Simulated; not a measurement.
# HgCu3S8Pr4, r2SCAN: a self-consistent calculation at fixed positions

Program: an electronic-structure code (development build), plane waves with its own PAW datasets. The cell is a crystal's, with a point defect. It was generated, and needn't be a real material.

## Input

Lengths are in Å, energies in eV and positions fractional. Keys for the starting density, mixing and convergence are left out.

```yaml
crystal:
  lattice:
    - [13.60958, 0.287194, 0.285539]
    - [0.085355, 4.185592, -0.130937]
    - [0.135098, -0.208446, 6.334983]
  atoms:
    - { symbol: Hg, position: [0.446079, 0.272435, 0.390056] }
    - { symbol: Cu, position: [0.053984, 0.751868, 0.88805] }
    - { symbol: Cu, position: [0.946951, 0.261053, 0.104101] }
    - { symbol: Cu, position: [0.558578, 0.772673, 0.598514] }
    - { symbol: S, position: [0.298237, 0.268705, 0.227527] }
    - { symbol: S, position: [0.2077, 0.749615, 0.72439] }
    - { symbol: S, position: [0.794789, 0.238394, 0.255817] }
    - { symbol: S, position: [0.705907, 0.74009, 0.762578] }
    - { symbol: Pr, position: [0.132828, 0.252922, 0.498867] }
    - { symbol: Pr, position: [0.364953, 0.765018, 0.006415] }
    - { symbol: Pr, position: [0.635034, 0.253813, 0.001551] }
    - { symbol: Pr, position: [0.8674, 0.757381, 0.498413] }
    - { symbol: S, position: [0.46008, 0.240457, 0.757204] }
    - { symbol: S, position: [0.037098, 0.764562, 0.255913] }
    - { symbol: S, position: [0.961434, 0.259467, 0.741977] }
    - { symbol: S, position: [0.537618, 0.75449, 0.221273] }
kpoints:
  mp_grid: { grid: [2, 4, 3], shift: [0.0, 0.5, 0.0] }
magnetization:
  spin_polarized: false
scf:
  occupations: { method: fermi_dirac }
  lower_state_search: standard
hamiltonian:
  pseudopotentials: { kind: paw }
  xc: r2scan
total_charge: -1
basis:
  ecutwfc: 500
```

## Result

- Free energy: -68768.5922 eV per cell, -4298.0370 eV per atom (its zero depends on the PAW datasets)
- Energy extrapolated to zero smearing: -68767.9319 eV per cell
- Valence electrons: 178
- k-points at the start of the run: 12
- Spin: not polarised

Electrons near each atom are the smooth valence density's integral over a sphere (radii in Å: Hg 1.40, Cu 1.40, S 1.32, Pr 1.40). The spheres may overlap, only waves up to 11 Å⁻¹ are summed, and the values aren't ionic charges.

| Atom | Electrons |
|---|---|
| Hg 1 | 18.92 |
| Cu 2 | 18.52 |
| Cu 3 | 18.58 |
| Cu 4 | 18.50 |
| S 5 | 5.67 |
| S 6 | 5.49 |
| S 7 | 5.50 |
| S 8 | 5.53 |
| Pr 9 | 10.49 |
| Pr 10 | 10.56 |
| Pr 11 | 10.52 |
| Pr 12 | 10.48 |
| S 13 | 5.53 |
| S 14 | 5.48 |
| S 15 | 5.48 |
| S 16 | 5.56 |

Long-wave Fourier components of the smooth valence density, as its integral over the cell times exp(-iG·r), in electrons:

| h k l | d, Å | Re | Im |
|---|---|---|---|
| 1 0 0 | 13.591 | -0.37 | 0.15 |
| 2 0 0 | 6.795 | 51.2 | -0.34 |
| 0 0 1 | 6.321 | 0.33 | -0.97 |
| 1 0 1 | 5.831 | 22.8 | 1.61 |
| 1 0 -1 | 5.637 | 23.2 | -1.85 |
| 2 0 1 | 4.734 | 28.5 | 1.20 |
| 3 0 0 | 4.530 | 2.66 | 1.05 |
| 2 0 -1 | 4.529 | -26.9 | 2.31 |
| 0 1 0 | 4.176 | 0.02 | 0.98 |
| 1 1 0 | 4.042 | -1.06 | 0.33 |
| 1 -1 0 | 3.944 | -1.28 | 1.92 |
| 3 0 1 | 3.762 | 49.4 | -0.91 |
| 2 1 0 | 3.629 | 24.8 | -2.11 |
| 3 0 -1 | 3.607 | 47.0 | -2.44 |

This state isn't known to be the ground state.
